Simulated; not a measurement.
# RbHgN3O6, a composed functional: a self-consistent calculation at fixed positions

Program: an electronic-structure code (development build), plane waves with its own PAW datasets. The cell is disordered. It was generated, and needn't be a real material.

## Input

Lengths are in Å, energies in eV and positions fractional. Keys for the starting density, mixing and convergence are left out.

```yaml
crystal:
  lattice:
    - [5.248321, 0.726133, 0.35706]
    - [-0.185449, 6.207566, -0.010929]
    - [-1.360857, 0.223465, 5.515215]
  atoms:
    - { symbol: Rb, position: [0.852981, 0.931739, 0.111472] }
    - { symbol: Hg, position: [0.512902, 0.479067, 0.905323] }
    - { symbol: "N", position: [0.673273, 0.136662, 0.576572] }
    - { symbol: "N", position: [0.866898, 0.431338, 0.297893] }
    - { symbol: "N", position: [0.327919, 0.568257, 0.283743] }
    - { symbol: O, position: [0.362386, 0.127362, 0.27824] }
    - { symbol: O, position: [0.022651, 0.570916, 0.775344] }
    - { symbol: O, position: [0.12523, 0.359226, 0.063696] }
    - { symbol: O, position: [0.684374, 0.699757, 0.566201] }
    - { symbol: O, position: [0.310512, 0.320615, 0.536785] }
    - { symbol: O, position: [0.256977, 0.789564, 0.608522] }
kpoints:
  mp_grid: { grid: [4, 3, 3], shift: [0.0, 0.0, 0.5] }
magnetization:
  spin_polarized: false
scf:
  occupations: { method: fermi_dirac }
  lower_state_search: "off"
hamiltonian:
  pseudopotentials: { kind: paw }
  xc: { exchange: { slater: 0.16, b88: 0.84 }, correlation: pbe }
basis:
  ecutwfc: 420
```

## Result

- Free energy: -21542.3086 eV per cell, -1958.3917 eV per atom (its zero depends on the PAW datasets)
- Energy extrapolated to zero smearing: -21542.1087 eV per cell
- Valence electrons: 80
- k-points at the start of the run: 19
- Spin: not polarised

Electrons near each atom are the smooth valence density's integral over a sphere (radii in Å: Rb 1.40, Hg 1.40, N 1.02, O 0.95). The spheres may overlap, only waves up to 11 Å⁻¹ are summed, and the values aren't ionic charges.

| Atom | Electrons |
|---|---|
| Rb 1 | 7.44 |
| Hg 2 | 18.29 |
| N 3 | 4.04 |
| N 4 | 4.05 |
| N 5 | 4.04 |
| O 6 | 5.18 |
| O 7 | 5.16 |
| O 8 | 5.21 |
| O 9 | 5.15 |
| O 10 | 5.15 |
| O 11 | 5.15 |

Long-wave Fourier components of the smooth valence density, as its integral over the cell times exp(-iG·r), in electrons:

| h k l | d, Å | Re | Im |
|---|---|---|---|
| 0 1 0 | 6.162 | -23.4 | -2.85 |
| 0 0 1 | 5.595 | 3.55 | 3.54 |
| 1 0 0 | 5.201 | -12.5 | -4.18 |
| 0 1 1 | 4.280 | -18.1 | -14.5 |
| 1 1 0 | 4.224 | 3.42 | 9.48 |
| 1 0 -1 | 4.185 | 1.57 | 9.82 |
| 0 1 -1 | 4.017 | -3.53 | 7.21 |
| 1 -1 0 | 3.765 | 13.2 | 0.73 |
| 1 1 -1 | 3.538 | 11.3 | -6.51 |
| 1 0 1 | 3.519 | -2.20 | -3.64 |
| 1 -1 -1 | 3.391 | 9.14 | 1.97 |
| 1 1 1 | 3.225 | 7.45 | 11.1 |
| 0 2 0 | 3.081 | 10.5 | 2.80 |
| 1 -1 1 | 2.911 | 14.1 | 3.83 |

This state isn't known to be the ground state.
